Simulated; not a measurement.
# NdF3Rb, r2SCAN +U with spin-orbit coupling: a self-consistent calculation at fixed positions

Program: an electronic-structure code (development build), plane waves with its own PAW datasets. The cell is a known structure type with other elements put in, at an estimated volume. It was generated, and needn't be a real material.

## Input

Lengths are in Å, energies in eV and positions fractional. Keys for the starting density, mixing and convergence are left out.

```yaml
crystal:
  lattice:
    - [5.06409383, 0.0, 0.0]
    - [0.0, 5.06409383, 0.0]
    - [0.0, 0.0, 5.06409383]
  atoms:
    - { symbol: Nd, position: [0.0, 0.0, 0.0] }
    - { symbol: F, position: [0.5, 0.0, 0.0] }
    - { symbol: F, position: [0.0, 0.5, 0.0] }
    - { symbol: F, position: [0.0, 0.0, 0.5] }
    - { symbol: Rb, position: [0.5, 0.5, 0.5] }
kpoints:
  mp_grid: { grid: [4, 4, 4], shift: [0.0, 0.0, 0.0] }
magnetization:
  noncollinear: true
  spin_orbit: true
scf:
  occupations: { method: fermi_dirac }
hamiltonian:
  pseudopotentials: { kind: paw_fr }
  xc: r2scan
  hubbard:
    projectors: all-electron-ortho-atomic
    sites: [{ species: Nd, l: f, u: 6.25, j: 0.54 }]
basis:
  ecutwfc: 500
```

## Result

- Free energy: -13036.5032 eV per cell, -2607.3006 eV per atom (its zero depends on the PAW datasets)
- Energy extrapolated to zero smearing: -13036.4771 eV per cell
- Valence electrons: 44
- k-points at the start of the run: 36 (the crystal's symmetry wasn't imposed)
- Spin: spinor wavefunctions, with every site's spin moment under 0.01 μB

Electrons near each atom are the smooth valence density's integral over a sphere (radii in Å: Nd 1.40, F 0.96, Rb 1.40). The spheres may overlap, only waves up to 11 Å⁻¹ are summed, and the values aren't ionic charges.

| Atom | Electrons |
|---|---|
| Nd 1 | 11.58 |
| F 2 | 6.70 |
| F 3 | 6.70 |
| F 4 | 6.70 |
| Rb 5 | 7.41 |

Eigenvalues of the Hubbard occupation matrices (spin and orbital together):

- Nd 1 4f: 0.00 0.00 0.00 0.00 0.01 0.01 0.01 0.01 0.01 0.01 0.95 0.95 1.00 1.00

Long-wave Fourier components of the smooth valence density, as its integral over the cell times exp(-iG·r), in electrons:

| h k l | d, Å | Re | Im |
|---|---|---|---|
| 0 0 1 | 5.064 | 10.5 | 0.00 |
| 0 1 0 | 5.064 | 10.5 | 0.00 |
| 1 0 0 | 5.064 | 10.5 | 0.00 |
| 0 1 1 | 3.581 | 7.12 | 0.00 |
| 0 1 -1 | 3.581 | 7.12 | 0.00 |
| 1 0 1 | 3.581 | 7.12 | 0.00 |
| 1 0 -1 | 3.581 | 7.12 | 0.00 |
| 1 1 0 | 3.581 | 7.12 | 0.00 |
| 1 -1 0 | 3.581 | 7.12 | 0.00 |
| 1 1 1 | 2.924 | -13.9 | 0.00 |
| 1 1 -1 | 2.924 | -13.9 | 0.00 |
| 1 -1 1 | 2.924 | -13.9 | 0.00 |
| 1 -1 -1 | 2.924 | -13.9 | 0.00 |
| 0 0 2 | 2.532 | 23.7 | 0.00 |

A later search on this cell and these settings reached a state 923 meV per atom lower, so the state above isn't the ground state. An open f shell has many self-consistent states, and a run often ends in a higher one.
